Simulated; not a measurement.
# Fe2Co2, LDA: a self-consistent calculation at fixed positions

Program: an electronic-structure code (development build), plane waves with its own PAW datasets. The cell is a known structure type with other elements put in, at an estimated volume, with no exact symmetry. It was generated, and needn't be a real material.

## Input

Lengths are in Å, energies in eV and positions fractional. Keys for the starting density, mixing and convergence are left out.

```yaml
crystal:
  lattice:
    - [3.678438, 0.035633, -0.048553]
    - [0.035633, 3.56399, 0.013902]
    - [-0.045883, 0.013138, 3.359024]
  atoms:
    - { symbol: Fe, position: [0.004557, 0.500859, 0.429864], spin: 3.59, spin_axis: [0.81477, -0.55511, 0.16735] }
    - { symbol: Fe, position: [0.530373, 0.960328, 0.485465], spin: 3.59, spin_axis: [-0.99738, -0.06774, -0.02556] }
    - { symbol: Co, position: [0.023514, 0.97318, 0.065364], spin: 2.69, spin_axis: [0.559, 0.75813, -0.33578] }
    - { symbol: Co, position: [0.522719, 0.464043, 0.975729], spin: 2.69, spin_axis: [-0.76493, -0.52214, 0.37716] }
kpoints:
  mp_grid: { grid: [5, 5, 5], shift: [0.0, 0.0, 0.0] }
magnetization:
  noncollinear: true
  spin_orbit: false
scf:
  occupations: { method: fermi_dirac, width: 0.0964 }
hamiltonian:
  pseudopotentials: { kind: paw }
  xc: lda
basis:
  ecutwfc: 420
```

## Result

The moments were held by a constraint that the input above leaves out: spin_locking {"lock_directions": true}.

- Free energy: -18964.3311 eV per cell, -4741.0828 eV per atom (its zero depends on the PAW datasets)
- Energy extrapolated to zero smearing: -18964.2209 eV per cell
- Valence electrons: 66
- k-points at the start of the run: 125
- Spin: spinor wavefunctions
- Total spin moment of the cell: about (-1.0, -1.4, 0.4) μB

Electrons near each atom are the smooth valence density's integral over a sphere (radii in Å: Fe 1.40, Co 1.39). The spheres may overlap, only waves up to 11 Å⁻¹ are summed, and the values aren't ionic charges. The spin moments are the program's own, under a smooth weight round each atom that overlaps its neighbours', so an atom can show some of a neighbour's spin and they needn't add up to the total.

| Atom | Electrons | Spin moment (x, y, z), μB |
|---|---|---|
| Fe 1 | 16.32 | 1.32, -0.91, 0.27 |
| Fe 2 | 16.11 | -1.92, -0.14, -0.05 |
| Co 3 | 17.35 | 0.02, -0.03, 0.01 |
| Co 4 | 17.10 | -0.42, -0.29, 0.20 |

Long-wave Fourier components of the smooth valence density, as its integral over the cell times exp(-iG·r), in electrons:

| h k l | d, Å | Re | Im |
|---|---|---|---|
| 1 0 0 | 3.677 | 0.22 | 1.98 |
| 0 1 0 | 3.563 | -0.24 | 2.39 |
| 0 0 1 | 3.358 | 2.28 | -9.63 |
| 1 1 0 | 2.585 | 2.36 | 0.95 |
| 1 -1 0 | 2.534 | 2.03 | -3.09 |
| 1 0 -1 | 2.514 | 0.79 | 8.05 |
| 0 1 1 | 2.454 | 0.09 | -5.96 |
| 1 0 1 | 2.447 | -0.92 | -11.0 |
| 0 1 -1 | 2.434 | -2.65 | -0.57 |
| 1 1 -1 | 2.061 | 34.8 | -0.79 |
| 1 -1 -1 | 2.047 | 33.0 | -12.1 |
| 1 1 1 | 2.035 | 34.5 | 3.20 |
| 1 -1 1 | 1.999 | 31.8 | -7.83 |
| 2 0 0 | 1.838 | 31.6 | -8.34 |
